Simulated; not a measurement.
# CrF6Co, PBE: a self-consistent calculation at fixed positions

Program: an electronic-structure code (development build), plane waves with its own PAW datasets. The cell is a known structure type with other elements put in, then strained and with its atoms displaced. It was generated, and needn't be a real material.

## Input

Lengths are in Å, energies in eV and positions fractional. Keys for the starting density, mixing and convergence are left out.

```yaml
crystal:
  lattice:
    - [4.869999, 0.062168, 0.028078]
    - [-2.381161, 4.229367, -0.008977]
    - [-0.01173, -2.835267, 4.168646]
  atoms:
    - { symbol: Cr, position: [0.011479, 0.036135, 0.02203], spin: 3, spin_axis: [-0.00233, -0.56239, 0.82687] }
    - { symbol: F, position: [0.23343, 0.89511, 0.696018] }
    - { symbol: F, position: [0.849948, 0.151642, 0.809677] }
    - { symbol: F, position: [0.651984, 0.591467, 0.815681] }
    - { symbol: F, position: [0.743831, 0.162385, 0.291861] }
    - { symbol: F, position: [0.152286, 0.904601, 0.221781] }
    - { symbol: F, position: [0.355847, 0.534386, 0.250911] }
    - { symbol: Co, position: [0.465827, 0.959928, 0.499435], spin: -3, spin_axis: [-0.00233, -0.56239, 0.82687] }
kpoints:
  mp_grid: { grid: [5, 5, 4], shift: [0.0, 0.5, 0.5] }
magnetization:
  noncollinear: true
  spin_orbit: false
scf:
  occupations: { method: fermi_dirac }
hamiltonian:
  pseudopotentials: { kind: paw }
  xc: pbe
basis:
  ecutwfc: 420
```

## Result

- Free energy: -13351.1668 eV per cell, -1668.8959 eV per atom (its zero depends on the PAW datasets)
- Energy extrapolated to zero smearing: -13351.1007 eV per cell
- Valence electrons: 73
- k-points at the start of the run: 50
- Spin: spinor wavefunctions
- Total spin moment of the cell: about (0.0, 0.6, -0.8) μB

Electrons near each atom are the smooth valence density's integral over a sphere (radii in Å: Cr 1.40, F 0.96, Co 1.39). The spheres may overlap, only waves up to 11 Å⁻¹ are summed, and the values aren't ionic charges. The spin moments are the program's own, under a smooth weight round each atom that overlaps its neighbours', so an atom can show some of a neighbour's spin and they needn't add up to the total.

| Atom | Electrons | Spin moment (x, y, z), μB |
|---|---|---|
| Cr 1 | 15.64 | -0.01, -1.14, 1.68 |
| F 2 | 7.00 | 0.00, 0.33, -0.49 |
| F 3 | 6.81 | 0.00, -0.03, 0.04 |
| F 4 | 6.78 | 0.00, -0.12, 0.18 |
| F 5 | 6.74 | 0.00, 0.06, -0.09 |
| F 6 | 6.84 | 0.00, -0.05, 0.08 |
| F 7 | 6.97 | 0.00, 0.21, -0.31 |
| Co 8 | 19.67 | 0.01, 1.56, -2.29 |

Long-wave Fourier components of the smooth valence density, as its integral over the cell times exp(-iG·r), in electrons:

| h k l | d, Å | Re | Im |
|---|---|---|---|
| 0 0 1 | 4.172 | -1.11 | -2.54 |
| 1 0 0 | 4.059 | -2.65 | -3.44 |
| 0 1 -1 | 4.030 | -2.77 | -5.11 |
| 1 -1 0 | 3.955 | -5.37 | 2.89 |
| 0 1 0 | 3.525 | 27.9 | 2.58 |
| 1 0 -1 | 3.511 | 30.3 | 5.51 |
| 1 -1 1 | 3.491 | 30.7 | 3.41 |
| 1 0 1 | 2.538 | 13.5 | 4.50 |
| 0 1 -2 | 2.519 | 9.82 | 5.62 |
| 1 -1 -1 | 2.495 | 19.1 | 0.52 |
| 1 1 -1 | 2.480 | 6.59 | 6.19 |
| 2 -1 0 | 2.434 | 4.88 | -0.59 |
| 1 -2 1 | 2.426 | 7.13 | -5.62 |
| 0 1 1 | 2.160 | -6.38 | -4.20 |

This state isn't known to be the ground state.
